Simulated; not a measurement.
# Co2TaGa, a composed functional: a self-consistent calculation at fixed positions

Program: an electronic-structure code (development build), plane waves with its own PAW datasets. The cell matches entry 1524886 of the Crystallography Open Database, at 1.035 times its volume per atom.

## Input

Lengths are in Å, energies in eV and positions fractional. Keys for the starting density, mixing and convergence are left out.

```yaml
crystal:
  lattice:
    - [0.0, 2.996034, 2.996034]
    - [2.996034, 0.0, 2.996034]
    - [2.996034, 2.996034, 0.0]
  atoms:
    - { symbol: Co, position: [0.25, 0.25, 0.25] }
    - { symbol: Co, position: [0.75, 0.75, 0.75] }
    - { symbol: Ta, position: [0.5, 0.5, 0.5] }
    - { symbol: Ga, position: [0.0, 0.0, 0.0] }
kpoints:
  mp_grid: { grid: [3, 3, 3], shift: [0, 0, 0] }
magnetization:
  spin_polarized: false
scf:
  occupations: { method: fermi_dirac }
hamiltonian:
  pseudopotentials: { kind: paw }
  xc: { exchange: pbesol, correlation: pbesol, exx: { coeff: 0.174 } }
basis:
  ecutwfc: 420
```

## Result

The hybrid ran on the mesh above. Its free energy and density were then corrected to a 5×5×5 mesh, by adding the change that a PBEsol run showed between the two meshes.

- Free energy: -23777.7003 eV per cell, -5944.4251 eV per atom (its zero depends on the PAW datasets)
- Valence electrons: 60
- k-points at the start of the run: 4
- Spin: not polarised

Electrons near each atom are the smooth valence density's integral over a sphere (radii in Å: Co 1.39, Ta 1.40, Ga 1.40). The spheres may overlap, only waves up to 11 Å⁻¹ are summed, and the values aren't ionic charges.

| Atom | Electrons |
|---|---|
| Co 1 | 17.09 |
| Co 2 | 17.09 |
| Ta 3 | 11.28 |
| Ga 4 | 12.47 |

Long-wave Fourier components of the smooth valence density, as the integral over the cell of the density times exp(-iG·r), in electrons:

| h k l | d, Å | Re | Im |
|---|---|---|---|
| 1 1 1 | 3.459 | 2.21 | 0.00 |
| 0 0 1 | 3.459 | 2.21 | 0.00 |
| 0 1 0 | 3.459 | 2.21 | 0.00 |
| 1 0 0 | 3.459 | 2.21 | 0.00 |
| 0 1 1 | 2.996 | -9.77 | 0.00 |
| 1 0 1 | 2.996 | -9.77 | 0.00 |
| 1 1 0 | 2.996 | -9.77 | 0.00 |
| 1 1 2 | 2.119 | 31.1 | 0.00 |
| 1 -1 0 | 2.119 | 31.1 | 0.00 |
| 0 1 -1 | 2.119 | 31.1 | 0.00 |
| 1 0 -1 | 2.119 | 31.1 | 0.00 |
| 1 2 1 | 2.119 | 31.1 | 0.00 |
| 2 1 1 | 2.119 | 31.1 | 0.00 |
| 1 -1 1 | 1.807 | 3.69 | 0.00 |

This state isn't known to be the ground state. Spin polarisation was switched off, and a magnetic state may lie much lower.
